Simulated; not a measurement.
# SbMgC2O6, PBE: a self-consistent calculation at fixed positions

Program: an electronic-structure code (development build), plane waves with its own PAW datasets. The cell is a known structure type with other elements put in, at an estimated volume. It was generated, and needn't be a real material.

## Input

Lengths are in Å, energies in eV and positions fractional. Keys for the starting density, mixing and convergence are left out.

```yaml
crystal:
  lattice:
    - [2.398395, 4.154138, 0.0]
    - [-2.398395, 4.154138, 0.0]
    - [0.0, -2.769425, 5.235268]
  atoms:
    - { symbol: Sb, position: [0.0, 0.0, 0.0] }
    - { symbol: Mg, position: [0.5, 0.5, 0.5] }
    - { symbol: C, position: [0.2435, 0.2435, 0.7305] }
    - { symbol: C, position: [0.7565, 0.7565, 0.2695] }
    - { symbol: O, position: [0.7618, 0.7662, 0.8367] }
    - { symbol: O, position: [0.3087, 0.7618, 0.8367] }
    - { symbol: O, position: [0.7662, 0.3087, 0.8367] }
    - { symbol: O, position: [0.2382, 0.2338, 0.1633] }
    - { symbol: O, position: [0.6913, 0.2382, 0.1633] }
    - { symbol: O, position: [0.2338, 0.6913, 0.1633] }
kpoints:
  mp_grid: { grid: [5, 5, 4], shift: [0.5, 0.5, 0.5] }
magnetization:
  spin_polarized: false
scf:
  occupations: { method: fermi_dirac }
  lower_state_search: "off"
hamiltonian:
  pseudopotentials: { kind: paw }
  xc: pbe
basis:
  ecutwfc: 420
```

## Result

- Free energy: -12283.1387 eV per cell, -1228.3139 eV per atom (its zero depends on the PAW datasets)
- Energy extrapolated to zero smearing: -12283.0303 eV per cell
- Valence electrons: 69
- k-points at the start of the run: 50
- Spin: not polarised

Electrons near each atom are the smooth valence density's integral over a sphere (radii in Å: Sb 1.40, Mg 1.40, C 1.06, O 0.95). The spheres may overlap, only waves up to 11 Å⁻¹ are summed, and the values aren't ionic charges.

| Atom | Electrons |
|---|---|
| Sb 1 | 17.23 |
| Mg 2 | 9.20 |
| C 3 | 2.81 |
| C 4 | 2.81 |
| O 5 | 5.74 |
| O 6 | 5.74 |
| O 7 | 5.74 |
| O 8 | 5.74 |
| O 9 | 5.74 |
| O 10 | 5.74 |

Long-wave Fourier components of the smooth valence density, as its integral over the cell times exp(-iG·r), in electrons:

| h k l | d, Å | Re | Im |
|---|---|---|---|
| 0 0 1 | 5.235 | 19.8 | 0.00 |
| 0 1 0 | 4.016 | 1.09 | 0.00 |
| 1 0 0 | 4.016 | 1.09 | 0.00 |
| 1 1 -1 | 4.016 | 1.09 | 0.00 |
| 0 1 -1 | 3.672 | 20.8 | 0.00 |
| 1 0 -1 | 3.672 | 20.8 | 0.00 |
| 1 1 0 | 3.672 | 20.8 | 0.00 |
| 0 1 1 | 2.853 | 10.5 | 0.00 |
| 1 0 1 | 2.853 | 10.5 | 0.00 |
| 1 1 -2 | 2.853 | 10.4 | 0.00 |
| 0 0 2 | 2.618 | -0.06 | 0.00 |
| 1 1 1 | 2.506 | 9.69 | 0.00 |
| 0 1 -2 | 2.506 | 9.67 | 0.00 |
| 1 0 -2 | 2.506 | 9.67 | 0.00 |

This state isn't known to be the ground state.
